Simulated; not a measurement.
# Na4Ag2As2, LDA: a self-consistent calculation at fixed positions

Program: an electronic-structure code (development build), plane waves with its own PAW datasets. The cell matches entry 7209310 of the Crystallography Open Database, at 0.984 times its volume per atom.

## Input

Lengths are in Å, energies in eV and positions fractional. Keys for the starting density, mixing and convergence are left out.

```yaml
crystal:
  lattice:
    - [4.371195, 3.660068, 0.0]
    - [4.371195, -3.660068, 0.0]
    - [0.0, 0.0, -5.559722]
  atoms:
    - { symbol: Na, position: [0.683, 0.963, 0.722] }
    - { symbol: Na, position: [0.317, 0.037, 0.222] }
    - { symbol: Na, position: [0.963, 0.683, 0.278] }
    - { symbol: Na, position: [0.037, 0.317, 0.778] }
    - { symbol: Ag, position: [0.5052, 0.5052, 0.0] }
    - { symbol: Ag, position: [0.4948, 0.4948, 0.5] }
    - { symbol: As, position: [0.2158, 0.7842, 0.75] }
    - { symbol: As, position: [0.7842, 0.2158, 0.25] }
kpoints:
  mp_grid: { grid: [3, 3, 3], shift: [0.5, 0.5, 0.5] }
magnetization:
  spin_polarized: false
scf:
  occupations: { method: fermi_dirac }
  lower_state_search: "off"
hamiltonian:
  pseudopotentials: { kind: paw }
  xc: lda
basis:
  ecutwfc: 420
```

## Result

- Free energy: -30333.0573 eV per cell, -3791.6322 eV per atom (its zero depends on the PAW datasets)
- Energy extrapolated to zero smearing: -30333.0571 eV per cell
- Valence electrons: 104
- k-points at the start of the run: 8
- Spin: not polarised

Electrons near each atom are the smooth valence density's integral over a sphere (radii in Å: Na 1.40, Ag 1.40, As 1.40). The spheres may overlap, only waves up to 11 Å⁻¹ are summed, and the values aren't ionic charges.

| Atom | Electrons |
|---|---|
| Na 1 | 8.29 |
| Na 2 | 8.29 |
| Na 3 | 8.29 |
| Na 4 | 8.29 |
| Ag 5 | 18.20 |
| Ag 6 | 18.20 |
| As 7 | 14.10 |
| As 8 | 14.10 |

Long-wave Fourier components of the smooth valence density, as the integral over the cell of the density times exp(-iG·r), in electrons:

| h k l | d, Å | Re | Im |
|---|---|---|---|
| 0 1 0 | 5.612 | -18.7 | 0.00 |
| 1 0 0 | 5.612 | -18.7 | 0.00 |
| 1 1 0 | 4.371 | 37.2 | 0.00 |
| 0 1 1 | 3.950 | -13.2 | -1.95 |
| 0 1 -1 | 3.950 | 13.2 | -1.95 |
| 1 0 1 | 3.950 | 13.2 | -1.95 |
| 1 0 -1 | 3.950 | -13.2 | -1.95 |
| 1 -1 0 | 3.660 | 2.42 | 0.00 |
| 1 1 1 | 3.436 | 0.00 | -5.68 |
| 1 1 -1 | 3.436 | 0.00 | -5.68 |
| 1 -1 1 | 3.057 | -17.3 | 0.00 |
| 1 -1 -1 | 3.057 | 17.3 | 0.00 |
| 0 2 0 | 2.806 | 9.46 | 0.00 |
| 2 0 0 | 2.806 | 9.46 | 0.00 |

This state isn't known to be the ground state.
